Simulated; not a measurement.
# Yb2S4Rb2, r2SCAN: a self-consistent calculation at fixed positions

Program: an electronic-structure code (development build), plane waves with its own PAW datasets. The cell is a slab in vacuum. It was generated, and needn't be a real material.

## Input

Lengths are in Å, energies in eV and positions fractional. Keys for the starting density, mixing and convergence are left out.

```yaml
crystal:
  lattice:
    - [10.539296, 0.0, 0.0]
    - [-2.2231, 7.534172, 0.0]
    - [0.0, 0.0, 10.388854]
  atoms:
    - { symbol: Yb, position: [0.717766, 0.497934, 0.079662] }
    - { symbol: Yb, position: [0.077639, 0.513714, 0.201053] }
    - { symbol: S, position: [0.548479, 0.707801, 0.112583] }
    - { symbol: S, position: [0.903046, 0.708516, 0.232766] }
    - { symbol: S, position: [0.889308, 0.308354, 0.045973] }
    - { symbol: S, position: [0.254211, 0.321968, 0.166089] }
    - { symbol: Rb, position: [0.043994, 0.99992, 0.009758] }
    - { symbol: Rb, position: [0.397488, 0.005834, 0.141317] }
kpoints:
  mp_grid: { grid: [2, 3, 1], shift: [0.5, 0.5, 0.0] }
magnetization:
  spin_polarized: false
scf:
  occupations: { method: fermi_dirac }
  lower_state_search: standard
hamiltonian:
  pseudopotentials: { kind: paw }
  xc: r2scan
basis:
  ecutwfc: 500
```

## Result

- Free energy: -37796.9789 eV per cell, -4724.6224 eV per atom (its zero depends on the PAW datasets)
- Energy extrapolated to zero smearing: -37796.7577 eV per cell
- Valence electrons: 90
- k-points at the start of the run: 3
- Spin: not polarised

Electrons near each atom are the smooth valence density's integral over a sphere (radii in Å: Yb 1.40, S 1.32, Rb 1.40). The spheres may overlap, only waves up to 11 Å⁻¹ are summed, and the values aren't ionic charges.

| Atom | Electrons |
|---|---|
| Yb 1 | 21.93 |
| Yb 2 | 21.93 |
| S 3 | 5.08 |
| S 4 | 5.25 |
| S 5 | 5.28 |
| S 6 | 5.15 |
| Rb 7 | 7.46 |
| Rb 8 | 7.45 |

Long-wave Fourier components of the smooth valence density, as the integral over the cell of the density times exp(-iG·r), in electrons:

| h k l | d, Å | Re | Im |
|---|---|---|---|
| 0 0 1 | 10.389 | 53.7 | -56.0 |
| 1 0 0 | 10.108 | 20.4 | 7.70 |
| 0 1 0 | 7.534 | -36.2 | 1.83 |
| 1 0 1 | 7.245 | 3.42 | -1.39 |
| 1 0 -1 | 7.245 | 8.58 | 27.3 |
| 1 -1 0 | 7.076 | -9.14 | -14.7 |
| 0 1 1 | 6.099 | -13.4 | 26.4 |
| 0 1 -1 | 6.099 | -22.0 | -31.6 |
| 1 -1 1 | 5.848 | -3.99 | -0.06 |
| 1 -1 -1 | 5.848 | 6.21 | -27.3 |
| 1 1 0 | 5.358 | -18.9 | -18.8 |
| 0 0 2 | 5.194 | -2.69 | -49.0 |
| 2 0 0 | 5.054 | 1.75 | -14.9 |
| 2 -1 0 | 4.885 | 10.1 | 14.4 |

This state isn't known to be the ground state.
